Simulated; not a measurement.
# HoSe2, LDA: a self-consistent calculation at fixed positions

Program: an electronic-structure code (development build), plane waves with its own PAW datasets. The cell is a known structure type with other elements put in, at an estimated volume. It was generated, and needn't be a real material.

## Input

Lengths are in Å, energies in eV and positions fractional. Keys for the starting density, mixing and convergence are left out.

```yaml
crystal:
  lattice:
    - [1.90320007, 3.29643691, 0.0]
    - [-1.90320007, 3.29643691, 0.0]
    - [0.0, 0.0, 6.13428077]
  atoms:
    - { symbol: Ho, position: [0.0, 0.0, 0.0], spin: 4, spin_axis: [1.0, 0.0, 0.0] }
    - { symbol: Se, position: [0.33333, 0.33334, 0.2492] }
    - { symbol: Se, position: [0.66667, 0.66666, 0.7508] }
kpoints:
  mp_grid: { grid: [6, 6, 3], shift: [0.0, 0.0, 0.5] }
magnetization:
  noncollinear: true
  spin_orbit: false
  spin_spiral: { q: [0.333333, 0.0, 0.0] }
scf:
  occupations: { method: fermi_dirac }
hamiltonian:
  pseudopotentials: { kind: paw }
  xc: lda
basis:
  ecutwfc: 420
```

## Result

- Free energy: -21869.5387 eV per cell, -7289.8462 eV per atom (its zero depends on the PAW datasets)
- Energy extrapolated to zero smearing: -21869.3765 eV per cell
- Valence electrons: 53
- k-points at the start of the run: 34
- Spin: spinor wavefunctions

Electrons near each atom are the smooth valence density's integral over a sphere (radii in Å: Ho 1.40, Se 1.40). The spheres may overlap, only waves up to 11 Å⁻¹ are summed, and the values aren't ionic charges. The spin moments are the program's own, under a smooth weight round each atom that overlaps its neighbours', so an atom can show some of a neighbour's spin and they needn't add up to the total. Each is in the spiral's frame at its atom.

| Atom | Electrons | Spin moment (x, y, z), μB |
|---|---|---|
| Ho 1 | 19.14 | 3.67, 0.00, 0.00 |
| Se 2 | 15.09 | 0.04, 0.00, 0.00 |
| Se 3 | 15.09 | 0.04, 0.00, 0.00 |

Long-wave Fourier components of the smooth valence density, as the integral over the cell of the density times exp(-iG·r), in electrons:

| h k l | d, Å | Re | Im |
|---|---|---|---|
| 0 0 1 | 6.134 | 18.5 | 0.00 |
| 0 1 0 | 3.296 | 2.77 | 0.00 |
| 1 0 0 | 3.296 | 2.77 | 0.00 |
| 1 1 0 | 3.296 | 2.77 | 0.00 |
| 0 0 2 | 3.067 | -8.38 | 0.00 |
| 0 1 1 | 2.904 | -5.40 | 0.00 |
| 0 1 -1 | 2.904 | 31.5 | 0.00 |
| 1 0 1 | 2.904 | -5.40 | 0.00 |
| 1 0 -1 | 2.904 | 31.5 | 0.00 |
| 1 1 1 | 2.904 | 31.5 | 0.00 |
| 1 1 -1 | 2.904 | -5.40 | 0.00 |
| 0 1 2 | 2.245 | 19.0 | 0.00 |
| 0 1 -2 | 2.245 | 19.6 | 0.00 |
| 1 0 2 | 2.245 | 19.0 | 0.00 |

This state isn't known to be the ground state. An open f shell has many self-consistent states, and a run often ends in a higher one.
